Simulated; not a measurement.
# YSb, a composed functional: a self-consistent calculation at fixed positions

Program: an electronic-structure code (development build), plane waves with its own PAW datasets. The cell is a known structure type with other elements put in, at an estimated volume. It was generated, and needn't be a real material.

## Input

Lengths are in Å, energies in eV and positions fractional. Keys for the starting density, mixing and convergence are left out.

```yaml
crystal:
  lattice:
    - [0.0, 3.159412, 3.159412]
    - [3.159412, 0.0, 3.159412]
    - [3.159412, 3.159412, 0.0]
  atoms:
    - { symbol: "Y", position: [0.0, 0.0, 0.0] }
    - { symbol: Sb, position: [0.5, 0.5, 0.5] }
kpoints:
  mp_grid: { grid: [3, 3, 3], shift: [0, 0, 0] }
magnetization:
  spin_polarized: false
scf:
  occupations: { method: fermi_dirac, width: 0.011 }
hamiltonian:
  pseudopotentials: { kind: paw }
  xc:
    exchange: pbe
    correlation: pbe
    exx: { coeff: 0.265, omega: 0.214 }
basis:
  ecutwfc: 420
```

## Result

The hybrid ran on the mesh above. Its free energy and density were then corrected to a 5×5×5 mesh, by adding the change that a PBE run showed between the two meshes.

- Free energy: -10342.9049 eV per cell, -5171.4525 eV per atom (its zero depends on the PAW datasets)
- Valence electrons: 26
- k-points at the start of the run: 4
- Spin: not polarised

Electrons near each atom are the smooth valence density's integral over a sphere (radii in Å: Y 1.40, Sb 1.40). The spheres may overlap, only waves up to 11 Å⁻¹ are summed, and the values aren't ionic charges.

| Atom | Electrons |
|---|---|
| Y 1 | 8.71 |
| Sb 2 | 13.27 |

Long-wave Fourier components of the smooth valence density, as its integral over the cell times exp(-iG·r), in electrons:

| h k l | d, Å | Re | Im |
|---|---|---|---|
| 0 0 1 | 3.648 | -4.08 | 0.00 |
| 0 1 0 | 3.648 | -4.08 | 0.00 |
| 1 0 0 | 3.648 | -4.08 | 0.00 |
| 1 1 1 | 3.648 | -4.08 | 0.00 |
| 0 1 1 | 3.159 | 14.7 | 0.00 |
| 1 0 1 | 3.159 | 14.7 | 0.00 |
| 1 1 0 | 3.159 | 14.7 | 0.00 |
| 0 1 -1 | 2.234 | 10.1 | 0.00 |
| 1 0 -1 | 2.234 | 10.1 | 0.00 |
| 1 1 2 | 2.234 | 10.1 | 0.00 |
| 1 2 1 | 2.234 | 10.1 | 0.00 |
| 1 -1 0 | 2.234 | 10.1 | 0.00 |
| 2 1 1 | 2.234 | 10.1 | 0.00 |
| 0 1 2 | 1.905 | -2.83 | 0.00 |

This state isn't known to be the ground state.
